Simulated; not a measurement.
# As4Pa2, PBE +U: a self-consistent calculation at fixed positions

Program: an electronic-structure code (development build), plane waves with its own PAW datasets. The cell is strained, with displaced atoms. It was generated, and needn't be a real material.

## Input

Lengths are in Å, energies in eV and positions fractional. Keys for the starting density, mixing and convergence are left out.

```yaml
crystal:
  lattice:
    - [3.96674, 0.011364, 0.06841]
    - [0.011364, 3.952223, -0.027059]
    - [0.140113, -0.055421, 8.286572]
  atoms:
    - { symbol: As, position: [0.997225, 0.445925, 0.322345] }
    - { symbol: As, position: [0.496947, 0.0423, 0.679426] }
    - { symbol: As, position: [0.008087, 0.024964, 0.996121] }
    - { symbol: As, position: [0.533605, 0.495456, 0.018293] }
    - { symbol: Pa, position: [0.070134, 0.537563, 0.728965] }
    - { symbol: Pa, position: [0.476447, 0.949053, 0.243341] }
kpoints:
  mp_grid: { grid: [5, 5, 2], shift: [0.0, 0.0, 0.0] }
magnetization:
  spin_polarized: false
scf:
  occupations: { method: fermi_dirac }
  lower_state_search: "off"
hamiltonian:
  pseudopotentials: { kind: paw }
  xc: pbe
  hubbard:
    projectors: all-electron-ortho-atomic
    sites: [{ species: Pa, l: f, u_eff: 4.38 }]
basis:
  ecutwfc: 420
```

## Result

- Free energy: -46718.2036 eV per cell, -7786.3673 eV per atom (its zero depends on the PAW datasets)
- Energy extrapolated to zero smearing: -46718.1591 eV per cell
- Valence electrons: 86
- k-points at the start of the run: 26
- Spin: not polarised

Electrons near each atom are the smooth valence density's integral over a sphere (radii in Å: As 1.40, Pa 1.40). The spheres may overlap, only waves up to 11 Å⁻¹ are summed, and the values aren't ionic charges.

| Atom | Electrons |
|---|---|
| As 1 | 14.30 |
| As 2 | 14.42 |
| As 3 | 14.29 |
| As 4 | 14.38 |
| Pa 5 | 9.70 |
| Pa 6 | 9.77 |

Eigenvalues of the Hubbard occupation matrices (for one spin):

- Pa 5 5f: 0.03 0.04 0.07 0.07 0.09 0.15 0.18
- Pa 6 5f: 0.04 0.04 0.07 0.07 0.12 0.12 0.17

Long-wave Fourier components of the smooth valence density, as its integral over the cell times exp(-iG·r), in electrons:

| h k l | d, Å | Re | Im |
|---|---|---|---|
| 0 0 1 | 8.282 | 14.9 | -1.30 |
| 0 0 2 | 4.141 | -5.72 | -4.53 |
| 1 0 0 | 3.965 | -0.40 | -2.20 |
| 0 1 0 | 3.952 | 0.00 | -5.37 |
| 1 0 1 | 3.625 | 1.55 | -5.14 |
| 0 1 -1 | 3.586 | 1.15 | -8.44 |
| 0 1 1 | 3.548 | 0.79 | 10.1 |
| 1 0 -1 | 3.530 | -3.12 | 9.41 |
| 1 0 2 | 2.914 | 0.77 | 21.7 |
| 0 1 -2 | 2.879 | -1.19 | 11.0 |
| 0 1 2 | 2.840 | 0.80 | -11.7 |
| 1 0 -2 | 2.816 | 1.37 | -13.5 |
| 1 1 0 | 2.808 | -6.06 | -4.08 |
| 1 -1 0 | 2.791 | -7.04 | 0.55 |

This state isn't known to be the ground state.
